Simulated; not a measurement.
# Sn4Pd4, PBE: a self-consistent calculation at fixed positions

Program: an electronic-structure code (development build), plane waves with its own PAW datasets. The cell is a slab in vacuum. It was generated, and needn't be a real material.

## Input

Lengths are in Å, energies in eV and positions fractional. Keys for the starting density, mixing and convergence are left out.

```yaml
crystal:
  lattice:
    - [6.39756, 0.0, 0.0]
    - [0.094492, 12.971203, 0.0]
    - [0.0, 0.0, 12.351645]
  atoms:
    - { symbol: Sn, position: [0.610109, 0.117382, 0.039399] }
    - { symbol: Sn, position: [0.953906, 0.887486, 0.112244] }
    - { symbol: Sn, position: [0.080438, 0.581542, 0.075468] }
    - { symbol: Sn, position: [0.373335, 0.32404, 0.114768] }
    - { symbol: Pd, position: [0.140382, 0.202634, 0.006131] }
    - { symbol: Pd, position: [0.323848, 0.947949, 0.118296] }
    - { symbol: Pd, position: [0.684154, 0.514289, 0.088834] }
    - { symbol: Pd, position: [0.832087, 0.719183, 0.015834] }
kpoints:
  mp_grid: { grid: [3, 2, 1], shift: [0.0, 0.5, 0.0] }
magnetization:
  spin_polarized: false
scf:
  occupations: { method: cold, width: 0.0639 }
  lower_state_search: "off"
hamiltonian:
  pseudopotentials: { kind: paw }
  xc: pbe
basis:
  ecutwfc: 420
```

## Result

- Free energy: -51979.2296 eV per cell, -6497.4037 eV per atom (its zero depends on the PAW datasets)
- Energy extrapolated to zero smearing: -51979.2312 eV per cell
- Valence electrons: 128
- k-points at the start of the run: 3
- Spin: not polarised

Electrons near each atom are the smooth valence density's integral over a sphere (radii in Å: Sn 1.40, Pd 1.40). The spheres may overlap, only waves up to 11 Å⁻¹ are summed, and the values aren't ionic charges.

| Atom | Electrons |
|---|---|
| Sn 1 | 11.96 |
| Sn 2 | 12.13 |
| Sn 3 | 12.11 |
| Sn 4 | 12.06 |
| Pd 5 | 17.02 |
| Pd 6 | 17.07 |
| Pd 7 | 17.00 |
| Pd 8 | 17.19 |

Long-wave Fourier components of the smooth valence density, as its integral over the cell times exp(-iG·r), in electrons:

| h k l | d, Å | Re | Im |
|---|---|---|---|
| 0 1 0 | 12.971 | 3.35 | 1.87 |
| 0 0 1 | 12.352 | 108 | -50.5 |
| 0 1 1 | 8.945 | 5.71 | -0.98 |
| 0 1 -1 | 8.945 | -2.54 | 2.19 |
| 0 2 0 | 6.486 | 2.50 | -8.97 |
| 1 0 0 | 6.397 | 8.82 | -1.42 |
| 0 0 2 | 6.176 | 61.3 | -74.2 |
| 1 1 0 | 5.754 | -26.1 | 2.99 |
| 0 2 1 | 5.742 | 7.58 | -28.9 |
| 0 2 -1 | 5.742 | -12.9 | 0.07 |
| 1 -1 0 | 5.721 | 21.6 | -38.4 |
| 1 0 1 | 5.681 | 4.88 | 4.46 |
| 1 0 -1 | 5.681 | 15.0 | -0.92 |
| 0 1 2 | 5.576 | 4.68 | -2.41 |

This state isn't known to be the ground state.
